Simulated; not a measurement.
# Fe4Si2O8, a composed functional: a self-consistent calculation at fixed positions

Program: an electronic-structure code (development build), plane waves with its own PAW datasets. The cell is a known structure type with other elements put in, at an estimated volume. It was generated, and needn't be a real material.

## Input

Lengths are in Å, energies in eV and positions fractional. Keys for the starting density, mixing and convergence are left out.

```yaml
crystal:
  lattice:
    - [-2.83604293, 0.0, 4.77133722]
    - [2.83604293, 0.0, 4.77133722]
    - [2.83604293, 5.5552026, 0.0]
  atoms:
    - { symbol: Fe, position: [0.4816, 0.4816, 0.25] }
    - { symbol: Fe, position: [0.7684, 0.7684, 0.25] }
    - { symbol: Fe, position: [0.5184, 0.5184, 0.75] }
    - { symbol: Fe, position: [0.2316, 0.2316, 0.75] }
    - { symbol: Si, position: [0.125, 0.125, 0.25] }
    - { symbol: Si, position: [0.875, 0.875, 0.75] }
    - { symbol: O, position: [0.3229, 0.1401, 0.0976] }
    - { symbol: O, position: [0.1401, 0.3229, 0.4024] }
    - { symbol: O, position: [0.2623, 0.7747, 0.4024] }
    - { symbol: O, position: [0.7747, 0.2623, 0.0976] }
    - { symbol: O, position: [0.6771, 0.8599, 0.9024] }
    - { symbol: O, position: [0.8599, 0.6771, 0.5976] }
    - { symbol: O, position: [0.7377, 0.2253, 0.5976] }
    - { symbol: O, position: [0.2253, 0.7377, 0.9024] }
kpoints:
  mp_grid: { grid: [4, 4, 3], shift: [0.5, 0.5, 0.0] }
magnetization:
  spin_polarized: false
scf:
  occupations: { method: fermi_dirac }
  lower_state_search: "off"
hamiltonian:
  pseudopotentials: { kind: paw }
  xc: { exchange: { rpw86: 0.8, pbe: 0.2 }, correlation: pbe }
basis:
  ecutwfc: 420
```

## Result

- Free energy: -23868.5854 eV per cell, -1704.8990 eV per atom (its zero depends on the PAW datasets)
- Energy extrapolated to zero smearing: -23868.2449 eV per cell
- Valence electrons: 120
- k-points at the start of the run: 16
- Spin: not polarised

Electrons near each atom are the smooth valence density's integral over a sphere (radii in Å: Fe 1.40, Si 1.40, O 0.95). The spheres may overlap, only waves up to 11 Å⁻¹ are summed, and the values aren't ionic charges.

| Atom | Electrons |
|---|---|
| Fe 1 | 15.62 |
| Fe 2 | 15.62 |
| Fe 3 | 15.62 |
| Fe 4 | 15.62 |
| Si 5 | 7.24 |
| Si 6 | 7.24 |
| O 7 | 5.82 |
| O 8 | 5.82 |
| O 9 | 5.82 |
| O 10 | 5.82 |
| O 11 | 5.82 |
| O 12 | 5.82 |
| O 13 | 5.82 |
| O 14 | 5.82 |

Long-wave Fourier components of the smooth valence density, as the integral over the cell of the density times exp(-iG·r), in electrons:

| h k l | d, Å | Re | Im |
|---|---|---|---|
| 0 1 0 | 4.465 | -17.9 | 0.00 |
| 0 1 1 | 4.465 | 17.9 | 0.00 |
| 1 0 0 | 4.465 | -17.9 | 0.00 |
| 1 0 -1 | 4.465 | -17.9 | 0.00 |
| 1 1 1 | 3.619 | 3.07 | 0.00 |
| 1 1 -1 | 3.619 | -3.07 | 0.00 |
| 0 1 2 | 2.949 | 3.85 | 0.00 |
| 0 1 -1 | 2.949 | -3.85 | 0.00 |
| 1 0 1 | 2.949 | 3.85 | 0.00 |
| 1 0 -2 | 2.949 | 3.85 | 0.00 |
| 0 0 2 | 2.778 | -33.7 | 0.00 |
| 1 2 0 | 2.692 | -32.2 | 0.00 |
| 1 2 1 | 2.692 | -32.2 | 0.00 |
| 2 1 0 | 2.692 | -32.2 | 0.00 |

This state isn't known to be the ground state. Spin polarisation was switched off, and a magnetic state may lie much lower.
